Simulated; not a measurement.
# AuCrS2, r2SCAN50: a self-consistent calculation at fixed positions

Program: an electronic-structure code (development build), plane waves with its own PAW datasets. The cell is strained, with displaced atoms. It was generated, and needn't be a real material.

## Input

Lengths are in Å, energies in eV and positions fractional. Keys for the starting density, mixing and convergence are left out.

```yaml
crystal:
  lattice:
    - [1.757076, 2.986956, -0.0214]
    - [-1.758774, 2.987937, 0.014838]
    - [-1.832659, 0.988518, 7.236706]
  atoms:
    - { symbol: Au, position: [0.88442, 0.299128, 0.46139] }
    - { symbol: Cr, position: [0.401458, 0.317414, 0.968451], spin: 3.0 }
    - { symbol: S, position: [0.041025, 0.078038, 0.783414] }
    - { symbol: S, position: [0.761368, 0.545912, 0.204173] }
kpoints:
  mp_grid: { grid: [6, 6, 3], shift: [0, 0, 0] }
magnetization:
  spin_polarized: true
scf:
  occupations: { method: fermi_dirac }
hamiltonian:
  pseudopotentials: { kind: paw }
  xc: r2scan50
basis:
  ecutwfc: 500
```

## Result

- Free energy: -18348.7304 eV per cell, -4587.1826 eV per atom (its zero depends on the PAW datasets)
- Energy extrapolated to zero smearing: -18348.7304 eV per cell
- Valence electrons: 45
- k-points at the start of the run: 56
- Spin: collinear
- Total spin moment of the cell: about 3.0 μB

Electrons near each atom are the smooth valence density's integral over a sphere (radii in Å: Au 1.40, Cr 1.40, S 1.32). The spheres may overlap, only waves up to 11 Å⁻¹ are summed, and the values aren't ionic charges. The spin moments are the program's own, from other spheres that don't overlap.

| Atom | Electrons | Spin moment, μB |
|---|---|---|
| Au 1 | 18.49 | -0.03 |
| Cr 2 | 13.03 | 2.95 |
| S 3 | 5.60 | -0.10 |
| S 4 | 6.40 | -0.09 |

Long-wave Fourier components of the smooth valence density, as its integral over the cell times exp(-iG·r), in electrons:

| h k l | d, Å | Re | Im |
|---|---|---|---|
| 0 0 1 | 7.218 | -1.70 | -1.61 |
| 0 0 2 | 3.609 | 15.3 | 9.80 |
| 0 1 1 | 3.008 | 0.43 | 7.34 |
| 1 0 0 | 2.992 | 3.90 | 4.31 |
| 1 1 0 | 2.960 | 3.89 | -5.72 |
| 1 0 -1 | 2.931 | -20.9 | -10.7 |
| 0 1 0 | 2.906 | -7.38 | -19.5 |
| 1 1 1 | 2.878 | -10.8 | 18.8 |
| 0 1 2 | 2.663 | 2.35 | -16.5 |
| 1 0 1 | 2.622 | -8.66 | -12.4 |
| 1 1 -1 | 2.618 | -1.12 | 15.6 |
| 1 0 -2 | 2.505 | -1.31 | -1.20 |
| 0 1 -1 | 2.464 | -0.98 | -1.40 |
| 1 1 2 | 2.457 | 2.03 | 3.94 |

This state isn't known to be the ground state. A hybrid can settle in a wrong state on a partly filled d or f shell, so these values are doubtful.
